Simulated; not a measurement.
# Na4O8Co3Ge, PBE: a self-consistent calculation at fixed positions

Program: an electronic-structure code (development build), plane waves with its own PAW datasets. The cell is a crystal's, with a point defect. It was generated, and needn't be a real material.

## Input

Lengths are in Å, energies in eV and positions fractional. Keys for the starting density, mixing and convergence are left out.

```yaml
crystal:
  lattice:
    - [5.398235, -0.033373, -0.052469]
    - [-0.045996, 7.137425, 0.182383]
    - [-0.055209, 0.142434, 5.410065]
  atoms:
    - { symbol: Na, position: [0.479963, 0.236935, 0.260144] }
    - { symbol: Na, position: [0.972256, 0.776747, 0.654281] }
    - { symbol: O, position: [0.904712, 0.221266, 0.37981] }
    - { symbol: O, position: [0.441211, 0.706923, 0.629012] }
    - { symbol: O, position: [0.434639, 0.544353, 0.144981] }
    - { symbol: O, position: [0.920246, 0.036625, 0.826252] }
    - { symbol: O, position: [0.360205, 0.915417, 0.221847] }
    - { symbol: O, position: [0.877514, 0.466621, 0.808235] }
    - { symbol: Na, position: [0.985106, 0.507857, 0.177679] }
    - { symbol: Na, position: [0.49024, 0.019051, 0.833399] }
    - { symbol: Co, position: [0.983753, 0.015034, 0.222825] }
    - { symbol: Co, position: [0.479789, 0.501943, 0.79595] }
    - { symbol: O, position: [0.764271, 0.775445, 0.257173] }
    - { symbol: O, position: [0.309064, 0.280023, 0.695272] }
    - { symbol: Co, position: [0.984532, 0.215603, 0.673476] }
    - { symbol: Ge, position: [0.47503, 0.737187, 0.280577] }
kpoints:
  mp_grid: { grid: [4, 3, 4], shift: [0.0, 0.0, 0.5] }
magnetization:
  spin_polarized: false
scf:
  occupations: { method: fermi_dirac }
  lower_state_search: "off"
hamiltonian:
  pseudopotentials: { kind: paw }
  xc: pbe
basis:
  ecutwfc: 420
```

## Result

- Free energy: -30150.9546 eV per cell, -1884.4347 eV per atom (its zero depends on the PAW datasets)
- Energy extrapolated to zero smearing: -30150.6866 eV per cell
- Valence electrons: 149
- k-points at the start of the run: 24
- Spin: not polarised

Electrons near each atom are the smooth valence density's integral over a sphere (radii in Å: Na 1.40, O 0.95, Co 1.39, Ge 1.40). The spheres may overlap, only waves up to 11 Å⁻¹ are summed, and the values aren't ionic charges.

| Atom | Electrons |
|---|---|
| Na 1 | 8.36 |
| Na 2 | 8.43 |
| O 3 | 5.80 |
| O 4 | 5.76 |
| O 5 | 5.90 |
| O 6 | 5.88 |
| O 7 | 6.11 |
| O 8 | 5.51 |
| Na 9 | 8.50 |
| Na 10 | 8.44 |
| Co 11 | 16.78 |
| Co 12 | 17.35 |
| O 13 | 5.91 |
| O 14 | 5.63 |
| Co 15 | 19.18 |
| Ge 16 | 17.43 |

Long-wave Fourier components of the smooth valence density, as its integral over the cell times exp(-iG·r), in electrons:

| h k l | d, Å | Re | Im |
|---|---|---|---|
| 0 1 0 | 7.130 | 3.00 | -2.77 |
| 0 0 1 | 5.404 | -0.97 | -0.31 |
| 1 0 0 | 5.397 | 1.37 | 1.48 |
| 0 1 1 | 4.418 | 13.8 | -12.7 |
| 1 -1 0 | 4.328 | 23.6 | 24.9 |
| 1 1 0 | 4.279 | 22.7 | -19.2 |
| 0 1 -1 | 4.203 | -22.5 | 17.1 |
| 1 0 -1 | 3.856 | -10.4 | -2.04 |
| 1 0 1 | 3.782 | -7.88 | 1.77 |
| 0 2 0 | 3.565 | 2.16 | -10.6 |
| 1 -1 -1 | 3.458 | 0.13 | -13.1 |
| 1 1 1 | 3.380 | -3.58 | 8.29 |
| 1 1 -1 | 3.329 | 0.18 | 4.97 |
| 1 -1 1 | 3.303 | -2.09 | -2.60 |

This state isn't known to be the ground state.
